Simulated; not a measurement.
# HgS4Cd, PBE: a self-consistent calculation at fixed positions

Program: an electronic-structure code (development build), plane waves with its own PAW datasets. The cell is a slab in vacuum. It was generated, and needn't be a real material.

## Input

Lengths are in Å, energies in eV and positions fractional. Keys for the starting density, mixing and convergence are left out.

```yaml
crystal:
  lattice:
    - [4.375419, 0.0, 0.0]
    - [-1.961958, 8.136096, 0.0]
    - [0.0, 0.0, 23.09672236]
  atoms:
    - { symbol: Hg, position: [0.047554, 0.996733, 0.36801759] }
    - { symbol: S, position: [0.909732, 0.260894, 0.38152462] }
    - { symbol: S, position: [0.335243, 0.954731, 0.47677763] }
    - { symbol: S, position: [0.640077, 0.718014, 0.37470337] }
    - { symbol: S, position: [0.845401, 0.007583, 0.63198242] }
    - { symbol: Cd, position: [0.550498, 0.473548, 0.55151863] }
kpoints:
  mp_grid: { grid: [4, 3, 1], shift: [0.0, 0.0, 0.0] }
magnetization:
  spin_polarized: false
scf:
  occupations: { method: fermi_dirac, width: 0.0424 }
  lower_state_search: "off"
hamiltonian:
  pseudopotentials: { kind: paw }
  xc: pbe
efield:
  axis: 3
  dipole_correction: true
  amplitude: 0.29
basis:
  ecutwfc: 420
```

## Result

- Free energy: -25665.9527 eV per cell, -4277.6588 eV per atom (its zero depends on the PAW datasets)
- Energy extrapolated to zero smearing: -25665.8727 eV per cell
- Valence electrons: 64
- k-points at the start of the run: 7
- Spin: not polarised

Electrons near each atom are the smooth valence density's integral over a sphere (radii in Å: Hg 1.40, S 1.32, Cd 1.40). The spheres may overlap, only waves up to 11 Å⁻¹ are summed, and the values aren't ionic charges.

| Atom | Electrons |
|---|---|
| Hg 1 | 18.46 |
| S 2 | 4.93 |
| S 3 | 4.75 |
| S 4 | 4.86 |
| S 5 | 4.70 |
| Cd 6 | 18.46 |

Long-wave Fourier components of the smooth valence density, as its integral over the cell times exp(-iG·r), in electrons:

| h k l | d, Å | Re | Im |
|---|---|---|---|
| 0 0 1 | 23.097 | -50.5 | -13.1 |
| 0 0 2 | 11.548 | 19.0 | 15.0 |
| 0 1 0 | 8.136 | 9.19 | -1.55 |
| 0 0 3 | 7.699 | 10.6 | -2.88 |
| 0 1 1 | 7.674 | -0.98 | -13.5 |
| 0 1 -1 | 7.674 | -4.43 | 16.7 |
| 0 1 2 | 6.651 | -14.2 | 22.0 |
| 0 1 -2 | 6.651 | -8.82 | -24.9 |
| 0 0 4 | 5.774 | -22.4 | -15.7 |
| 0 1 3 | 5.592 | 24.8 | -21.8 |
| 0 1 -3 | 5.592 | 19.2 | 23.6 |
| 0 1 4 | 4.709 | -22.5 | 16.0 |
| 0 1 -4 | 4.709 | -17.6 | -15.7 |
| 0 0 5 | 4.619 | 15.0 | 29.0 |

This state isn't known to be the ground state.
